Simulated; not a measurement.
# Ce2Mo, PBE +U: a self-consistent calculation at fixed positions

Program: an electronic-structure code (development build), plane waves with its own PAW datasets. The cell is a known structure type with other elements put in, at an estimated volume. It was generated, and needn't be a real material.

## Input

Lengths are in Å, energies in eV and positions fractional. Keys for the starting density, mixing and convergence are left out.

```yaml
crystal:
  lattice:
    - [0.0, 3.68534667, 0.0]
    - [3.68534667, 0.0, 0.0]
    - [1.84267384, 1.84267384, -5.28767153]
  atoms:
    - { symbol: Ce, position: [0.328, 0.328, 0.344] }
    - { symbol: Ce, position: [0.672, 0.672, 0.656] }
    - { symbol: Mo, position: [0.0, 0.0, 0.0] }
kpoints:
  mp_grid: { grid: [5, 5, 4], shift: [0.0, 0.0, 0.0] }
magnetization:
  spin_polarized: true
scf:
  occupations: { method: fermi_dirac }
hamiltonian:
  pseudopotentials: { kind: paw }
  xc: pbe
  hubbard:
    projectors: all-electron-ortho-atomic
    sites: [{ species: Ce, l: f, u_eff: 7.02 }]
basis:
  ecutwfc: 420
```

## Result

- Free energy: -18103.3697 eV per cell, -6034.4566 eV per atom (its zero depends on the PAW datasets)
- Energy extrapolated to zero smearing: -18103.2908 eV per cell
- Valence electrons: 38
- k-points at the start of the run: 33
- Spin: collinear
- Total spin moment of the cell: about 1.5 μB

Electrons near each atom are the smooth valence density's integral over a sphere (radii in Å: Ce 1.40, Mo 1.40). The spheres may overlap, only waves up to 11 Å⁻¹ are summed, and the values aren't ionic charges. The spin moments are the program's own, from other spheres that don't overlap.

| Atom | Electrons | Spin moment, μB |
|---|---|---|
| Ce 1 | 9.65 | 1.04 |
| Ce 2 | 9.65 | 1.04 |
| Mo 3 | 12.47 | -0.62 |

Long-wave Fourier components of the smooth valence density, as its integral over the cell times exp(-iG·r), in electrons:

| h k l | d, Å | Re | Im |
|---|---|---|---|
| 0 0 1 | 5.288 | 1.86 | 0.00 |
| 0 1 0 | 3.480 | 3.46 | 0.00 |
| 0 1 1 | 3.480 | 3.46 | 0.00 |
| 1 0 0 | 3.480 | 3.46 | 0.00 |
| 1 0 1 | 3.480 | 3.46 | 0.00 |
| 0 0 2 | 2.644 | 3.88 | 0.00 |
| 1 1 1 | 2.606 | 13.5 | 0.00 |
| 1 -1 0 | 2.606 | 13.5 | 0.00 |
| 0 1 2 | 2.547 | 12.9 | 0.00 |
| 0 1 -1 | 2.547 | 12.9 | 0.00 |
| 1 0 2 | 2.547 | 12.9 | 0.00 |
| 1 0 -1 | 2.547 | 12.9 | 0.00 |
| 1 1 0 | 2.337 | 2.64 | 0.00 |
| 1 -1 1 | 2.337 | 2.64 | 0.00 |

This state isn't known to be the ground state. An open f shell has many self-consistent states, and a run often ends in a higher one.
